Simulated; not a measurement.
# AuInLu, a composed functional: a self-consistent calculation at fixed positions

Program: an electronic-structure code (development build), plane waves with its own PAW datasets. The cell is a crystal's, with a point defect. It was generated, and needn't be a real material.

## Input

Lengths are in Å, energies in eV and positions fractional. Keys for the starting density, mixing and convergence are left out.

```yaml
crystal:
  lattice:
    - [-0.019536, 3.389755, 3.27554]
    - [3.2351, -0.105829, 3.361833]
    - [3.201759, 3.442706, -0.072488]
  atoms:
    - { symbol: Au, position: [0.199966, 0.238485, 0.257692] }
    - { symbol: In, position: [0.024709, 0.998805, 0.025328] }
    - { symbol: Lu, position: [0.380704, 0.48619, 0.575288] }
kpoints:
  mp_grid: { grid: [5, 5, 5], shift: [0.5, 0.5, 0.5] }
magnetization:
  spin_polarized: false
scf:
  occupations: { method: fermi_dirac }
  lower_state_search: "off"
hamiltonian:
  pseudopotentials: { kind: paw }
  xc: { exchange: r2scan, correlation: pbe }
basis:
  ecutwfc: 500
```

## Result

- Free energy: -33515.6152 eV per cell, -11171.8717 eV per atom (its zero depends on the PAW datasets)
- Energy extrapolated to zero smearing: -33515.5774 eV per cell
- Valence electrons: 57
- k-points at the start of the run: 63
- Spin: not polarised

Electrons near each atom are the smooth valence density's integral over a sphere (radii in Å: Au 1.40, In 1.40, Lu 1.40). The spheres may overlap, only waves up to 11 Å⁻¹ are summed, and the values aren't ionic charges.

| Atom | Electrons |
|---|---|
| Au 1 | 18.10 |
| In 2 | 11.64 |
| Lu 3 | 22.85 |

Long-wave Fourier components of the smooth valence density, as its integral over the cell times exp(-iG·r), in electrons:

| h k l | d, Å | Re | Im |
|---|---|---|---|
| 0 1 0 | 3.947 | -9.22 | -15.9 |
| 0 0 1 | 3.895 | -8.89 | -6.70 |
| 1 0 0 | 3.820 | -0.85 | -27.9 |
| 1 1 1 | 3.791 | -14.0 | 3.56 |
| 1 0 1 | 3.466 | 13.2 | -1.03 |
| 1 1 0 | 3.352 | 8.44 | 7.43 |
| 0 1 1 | 3.228 | 12.0 | -8.22 |
| 0 1 -1 | 2.468 | 28.2 | 10.1 |
| 1 -1 0 | 2.381 | 26.3 | 10.3 |
| 2 1 1 | 2.356 | 18.8 | 15.9 |
| 1 1 2 | 2.344 | 28.0 | -1.62 |
| 1 2 1 | 2.329 | 26.5 | 8.09 |
| 1 0 -1 | 2.321 | 18.9 | 16.7 |
| 1 -1 1 | 2.107 | -6.72 | -11.5 |

This state isn't known to be the ground state.
